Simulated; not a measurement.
# In3H3Dy3, r2SCAN: a self-consistent calculation at fixed positions

Program: an electronic-structure code (development build), plane waves with its own PAW datasets. The cell is a known structure type with other elements put in, at an estimated volume. It was generated, and needn't be a real material.

## Input

Lengths are in Å, energies in eV and positions fractional. Keys for the starting density, mixing and convergence are left out.

```yaml
crystal:
  lattice:
    - [7.20188869, 0.0, 0.0]
    - [-3.60094434, 6.23701894, 0.0]
    - [0.0, 0.0, 3.74170403]
  atoms:
    - { symbol: In, position: [0.245, 0.0, 0.0], spin: 0.0 }
    - { symbol: In, position: [0.755, 0.755, 0.0], spin: 0.0 }
    - { symbol: In, position: [0.0, 0.245, 0.0], spin: 0.0 }
    - { symbol: H, position: [0.0, 0.0, 0.5], spin: 0.0 }
    - { symbol: H, position: [0.3333, 0.6667, 0.0], spin: 0.0 }
    - { symbol: H, position: [0.6667, 0.3333, 0.0], spin: 0.0 }
    - { symbol: Dy, position: [0.585, 0.0, 0.5], spin: 5.0 }
    - { symbol: Dy, position: [0.415, 0.415, 0.5], spin: 5.0 }
    - { symbol: Dy, position: [0.0, 0.585, 0.5], spin: 5.0 }
kpoints:
  mp_grid: { grid: [3, 3, 5], shift: [0.0, 0.0, 0.0] }
magnetization:
  spin_polarized: true
scf:
  occupations: { method: fermi_dirac }
hamiltonian:
  pseudopotentials: { kind: paw }
  xc: r2scan
basis:
  ecutwfc: 500
```

## Result

- Free energy: -48738.5218 eV per cell, -5415.3913 eV per atom (its zero depends on the PAW datasets)
- Energy extrapolated to zero smearing: -48738.3012 eV per cell
- Valence electrons: 102
- k-points at the start of the run: 23 (the crystal's symmetry wasn't imposed)
- Spin: collinear
- Total spin moment of the cell: about 14.7 μB

Electrons near each atom are the smooth valence density's integral over a sphere (radii in Å: In 1.40, H 0.66, Dy 1.40). The spheres may overlap, only waves up to 11 Å⁻¹ are summed, and the values aren't ionic charges. The spin moments are the program's own, from other spheres that don't overlap.

| Atom | Electrons | Spin moment, μB |
|---|---|---|
| In 1 | 11.61 | 0.00 |
| In 2 | 11.61 | 0.00 |
| In 3 | 11.61 | 0.00 |
| H 4 | 0.54 | 0.01 |
| H 5 | 0.55 | 0.00 |
| H 6 | 0.55 | 0.00 |
| Dy 7 | 17.82 | 4.65 |
| Dy 8 | 17.82 | 4.65 |
| Dy 9 | 17.82 | 4.65 |

Long-wave Fourier components of the smooth valence density, as its integral over the cell times exp(-iG·r), in electrons:

| h k l | d, Å | Re | Im |
|---|---|---|---|
| 0 1 0 | 6.237 | -0.64 | 0.00 |
| 1 0 0 | 6.237 | -0.64 | 0.00 |
| 1 -1 0 | 6.237 | -0.64 | 0.00 |
| 0 0 1 | 3.742 | -15.5 | 0.00 |
| 1 1 0 | 3.601 | -23.5 | 9.80 |
| 1 -2 0 | 3.601 | -23.5 | 9.80 |
| 2 -1 0 | 3.601 | -23.5 | -9.80 |
| 0 1 1 | 3.209 | 16.6 | 0.00 |
| 0 1 -1 | 3.209 | 16.6 | 0.00 |
| 1 0 1 | 3.209 | 16.6 | 0.00 |
| 1 0 -1 | 3.209 | 16.6 | 0.00 |
| 1 -1 1 | 3.209 | 16.6 | 0.00 |
| 1 -1 -1 | 3.209 | 16.6 | 0.00 |
| 0 2 0 | 3.119 | 17.5 | 0.00 |

This state isn't known to be the ground state. An open f shell has many self-consistent states, and a run often ends in a higher one.
